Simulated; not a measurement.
# Pb4O4H4I4, a composed functional: a self-consistent calculation at fixed positions

Program: an electronic-structure code (development build), plane waves with its own PAW datasets. The cell matches entry 9017629 of the Crystallography Open Database, at 0.972 times its volume per atom.

## Input

Lengths are in Å, energies in eV and positions fractional. Keys for the starting density, mixing and convergence are left out.

```yaml
crystal:
  lattice:
    - [7.751217, 0.0, 0.0]
    - [0.0, 4.171317, 0.0]
    - [0.0, 0.0, 10.37445]
  atoms:
    - { symbol: Pb, position: [0.8194, 0.25, 0.58142] }
    - { symbol: Pb, position: [0.6806, 0.75, 0.08142] }
    - { symbol: Pb, position: [0.3194, 0.25, 0.91858] }
    - { symbol: Pb, position: [0.1806, 0.75, 0.41858] }
    - { symbol: O, position: [0.881, 0.75, 0.473] }
    - { symbol: O, position: [0.619, 0.25, 0.973] }
    - { symbol: O, position: [0.381, 0.75, 0.027] }
    - { symbol: O, position: [0.119, 0.25, 0.527] }
    - { symbol: H, position: [0.76, 0.75, 0.41] }
    - { symbol: H, position: [0.74, 0.25, 0.91] }
    - { symbol: H, position: [0.26, 0.75, 0.09] }
    - { symbol: H, position: [0.24, 0.25, 0.59] }
    - { symbol: I, position: [0.5471, 0.25, 0.3206] }
    - { symbol: I, position: [0.9529, 0.75, 0.8206] }
    - { symbol: I, position: [0.0471, 0.25, 0.1794] }
    - { symbol: I, position: [0.4529, 0.75, 0.6794] }
kpoints:
  mp_grid: { grid: [3, 4, 2], shift: [0.0, 0.0, 0.5] }
magnetization:
  spin_polarized: false
scf:
  occupations: { method: fermi_dirac }
  lower_state_search: "off"
hamiltonian:
  pseudopotentials: { kind: paw }
  xc: { exchange: rpbe, correlation: lda }
basis:
  ecutwfc: 420
```

## Result

- Free energy: -80783.5980 eV per cell, -5048.9749 eV per atom (its zero depends on the PAW datasets)
- Energy extrapolated to zero smearing: -80783.5980 eV per cell
- Valence electrons: 152
- k-points at the start of the run: 6
- Spin: not polarised

Electrons near each atom are the smooth valence density's integral over a sphere (radii in Å: Pb 1.40, O 0.95, H 0.66, I 1.40). The spheres may overlap, only waves up to 11 Å⁻¹ are summed, and the values aren't ionic charges.

| Atom | Electrons |
|---|---|
| Pb 1 | 11.86 |
| Pb 2 | 11.86 |
| Pb 3 | 11.86 |
| Pb 4 | 11.86 |
| O 5 | 5.72 |
| O 6 | 5.72 |
| O 7 | 5.72 |
| O 8 | 5.72 |
| H 9 | 0.73 |
| H 10 | 0.73 |
| H 11 | 0.73 |
| H 12 | 0.73 |
| I 13 | 15.19 |
| I 14 | 15.19 |
| I 15 | 15.19 |
| I 16 | 15.19 |

Long-wave Fourier components of the smooth valence density, as its integral over the cell times exp(-iG·r), in electrons:

| h k l | d, Å | Re | Im |
|---|---|---|---|
| 1 0 1 | 6.210 | -9.26 | 0.00 |
| 1 0 -1 | 6.210 | -9.26 | 0.00 |
| 0 0 2 | 5.187 | 9.11 | 0.00 |
| 1 0 2 | 4.311 | 11.7 | 0.00 |
| 1 0 -2 | 4.311 | -11.7 | 0.00 |
| 2 0 0 | 3.876 | 15.8 | 0.00 |
| 0 1 1 | 3.870 | -21.4 | 0.00 |
| 0 1 -1 | 3.870 | 21.4 | 0.00 |
| 2 0 1 | 3.631 | -33.4 | 0.00 |
| 2 0 -1 | 3.631 | 33.4 | 0.00 |
| 1 1 1 | 3.463 | -17.5 | 0.00 |
| 1 1 -1 | 3.463 | -17.5 | 0.00 |
| 1 -1 1 | 3.463 | 17.5 | 0.00 |
| 1 -1 -1 | 3.463 | 17.5 | 0.00 |

This state isn't known to be the ground state.
